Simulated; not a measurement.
# B4Rh5Ca2, PBE: a self-consistent calculation at fixed positions

Program: an electronic-structure code (development build), plane waves with its own PAW datasets. The cell is disordered. It was generated, and needn't be a real material.

## Input

Lengths are in Å, energies in eV and positions fractional. Keys for the starting density, mixing and convergence are left out.

```yaml
crystal:
  lattice:
    - [5.805714, -0.095081, 1.330433]
    - [-0.113451, 4.629925, -1.336718]
    - [-1.223072, 3.622373, 4.844966]
  atoms:
    - { symbol: B, position: [0.525218, 0.133298, 0.871577] }
    - { symbol: B, position: [0.213391, 0.720255, 0.878186] }
    - { symbol: B, position: [0.944914, 0.48151, 0.260666] }
    - { symbol: B, position: [0.290411, 0.341156, 0.919342] }
    - { symbol: Rh, position: [0.081949, 0.548984, 0.617179] }
    - { symbol: Rh, position: [0.617332, 0.444512, 0.076019] }
    - { symbol: Rh, position: [0.816214, 0.97363, 0.104357] }
    - { symbol: Ca, position: [0.638593, 0.528844, 0.50519] }
    - { symbol: Ca, position: [0.278855, 0.850732, 0.200746] }
    - { symbol: Rh, position: [0.940483, 0.001161, 0.695165] }
    - { symbol: Rh, position: [0.431554, 0.973131, 0.581434] }
kpoints:
  mp_grid: { grid: [3, 4, 3], shift: [0.0, 0.5, 0.5] }
magnetization:
  spin_polarized: false
scf:
  occupations: { method: fermi_dirac }
  lower_state_search: "off"
hamiltonian:
  pseudopotentials: { kind: paw }
  xc: pbe
basis:
  ecutwfc: 420
```

## Result

- Free energy: -36265.9944 eV per cell, -3296.9086 eV per atom (its zero depends on the PAW datasets)
- Energy extrapolated to zero smearing: -36265.8422 eV per cell
- Valence electrons: 117
- k-points at the start of the run: 18
- Spin: not polarised

Electrons near each atom are the smooth valence density's integral over a sphere (radii in Å: B 1.15, Rh 1.40, Ca 1.40). The spheres may overlap, only waves up to 11 Å⁻¹ are summed, and the values aren't ionic charges.

| Atom | Electrons |
|---|---|
| B 1 | 2.74 |
| B 2 | 2.85 |
| B 3 | 2.43 |
| B 4 | 2.79 |
| Rh 5 | 16.46 |
| Rh 6 | 16.26 |
| Rh 7 | 16.21 |
| Ca 8 | 8.88 |
| Ca 9 | 8.97 |
| Rh 10 | 16.12 |
| Rh 11 | 16.29 |

Long-wave Fourier components of the smooth valence density, as its integral over the cell times exp(-iG·r), in electrons:

| h k l | d, Å | Re | Im |
|---|---|---|---|
| 1 0 0 | 5.927 | 1.28 | 10.2 |
| 0 0 1 | 5.780 | -4.42 | 9.93 |
| 0 1 0 | 4.493 | 9.69 | 9.77 |
| 0 1 1 | 4.363 | 2.31 | -1.74 |
| 1 0 1 | 4.156 | 5.83 | 27.6 |
| 1 0 -1 | 4.120 | -13.8 | 2.44 |
| 1 -1 0 | 3.760 | -4.18 | -4.91 |
| 1 -1 -1 | 3.671 | 24.1 | 4.70 |
| 1 1 0 | 3.424 | 12.5 | 5.74 |
| 1 1 1 | 3.375 | 12.1 | 0.24 |
| 0 1 -1 | 3.065 | -0.26 | -11.0 |
| 2 0 0 | 2.963 | 7.58 | 0.28 |
| 0 1 2 | 2.944 | -7.32 | -12.5 |
| 0 0 2 | 2.890 | 7.50 | -43.9 |

This state isn't known to be the ground state.
